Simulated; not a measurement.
# C8Pr4Ag4, PBE: a self-consistent calculation at fixed positions

Program: an electronic-structure code (development build), plane waves with its own PAW datasets. The cell is a known structure type with other elements put in, at an estimated volume. It was generated, and needn't be a real material.

## Input

Lengths are in Å, energies in eV and positions fractional. Keys for the starting density, mixing and convergence are left out.

```yaml
crystal:
  lattice:
    - [18.770637, 0.0, 0.0]
    - [0.0, 3.57776, 0.0]
    - [0.0, 0.0, 3.632541]
  atoms:
    - { symbol: C, position: [0.00161, 0.25, 0.2016] }
    - { symbol: C, position: [0.49839, 0.75, 0.7016] }
    - { symbol: C, position: [0.50161, 0.25, 0.2984] }
    - { symbol: C, position: [0.99839, 0.75, 0.7984] }
    - { symbol: Pr, position: [0.11571, 0.25, 0.7253] }
    - { symbol: Pr, position: [0.38429, 0.75, 0.2253] }
    - { symbol: Pr, position: [0.61571, 0.25, 0.7747] }
    - { symbol: Pr, position: [0.88429, 0.75, 0.2747] }
    - { symbol: Ag, position: [0.25021, 0.25, 0.2244] }
    - { symbol: Ag, position: [0.24979, 0.75, 0.7244] }
    - { symbol: Ag, position: [0.75021, 0.25, 0.2756] }
    - { symbol: Ag, position: [0.74979, 0.75, 0.7756] }
    - { symbol: C, position: [0.33884, 0.25, 0.7247] }
    - { symbol: C, position: [0.16116, 0.75, 0.2247] }
    - { symbol: C, position: [0.83884, 0.25, 0.7753] }
    - { symbol: C, position: [0.66116, 0.75, 0.2753] }
kpoints:
  mp_grid: { grid: [1, 5, 5], shift: [0.0, 0.0, 0.0] }
magnetization:
  spin_polarized: false
scf:
  occupations: { method: fermi_dirac }
  lower_state_search: "off"
hamiltonian:
  pseudopotentials: { kind: paw }
  xc: pbe
basis:
  ecutwfc: 420
```

## Result

- Free energy: -60087.0272 eV per cell, -3755.4392 eV per atom (its zero depends on the PAW datasets)
- Energy extrapolated to zero smearing: -60086.5482 eV per cell
- Valence electrons: 160
- k-points at the start of the run: 9
- Spin: not polarised

Electrons near each atom are the smooth valence density's integral over a sphere (radii in Å: C 1.06, Pr 1.40, Ag 1.40). The spheres may overlap, only waves up to 11 Å⁻¹ are summed, and the values aren't ionic charges.

| Atom | Electrons |
|---|---|
| C 1 | 3.17 |
| C 2 | 3.17 |
| C 3 | 3.17 |
| C 4 | 3.17 |
| Pr 5 | 10.41 |
| Pr 6 | 10.41 |
| Pr 7 | 10.41 |
| Pr 8 | 10.41 |
| Ag 9 | 18.49 |
| Ag 10 | 18.49 |
| Ag 11 | 18.49 |
| Ag 12 | 18.49 |
| C 13 | 3.47 |
| C 14 | 3.47 |
| C 15 | 3.47 |
| C 16 | 3.47 |

Long-wave Fourier components of the smooth valence density, as its integral over the cell times exp(-iG·r), in electrons:

| h k l | d, Å | Re | Im |
|---|---|---|---|
| 2 0 0 | 9.385 | -58.4 | 0.00 |
| 4 0 0 | 4.693 | 33.5 | 0.00 |
| 1 0 1 | 3.566 | 0.96 | 0.00 |
| 1 0 -1 | 3.566 | 0.96 | 0.00 |
| 2 0 1 | 3.388 | 16.0 | 0.00 |
| 2 0 -1 | 3.388 | -16.0 | 0.00 |
| 2 1 0 | 3.343 | -16.0 | 0.00 |
| 2 -1 0 | 3.343 | 16.0 | 0.00 |
| 3 0 1 | 3.142 | 3.35 | 0.00 |
| 3 0 -1 | 3.142 | 3.35 | 0.00 |
| 6 0 0 | 3.128 | -40.9 | 0.00 |
| 4 0 1 | 2.873 | 10.9 | 0.00 |
| 4 0 -1 | 2.873 | -10.9 | 0.00 |
| 4 1 0 | 2.845 | -12.0 | 0.00 |

This state isn't known to be the ground state.
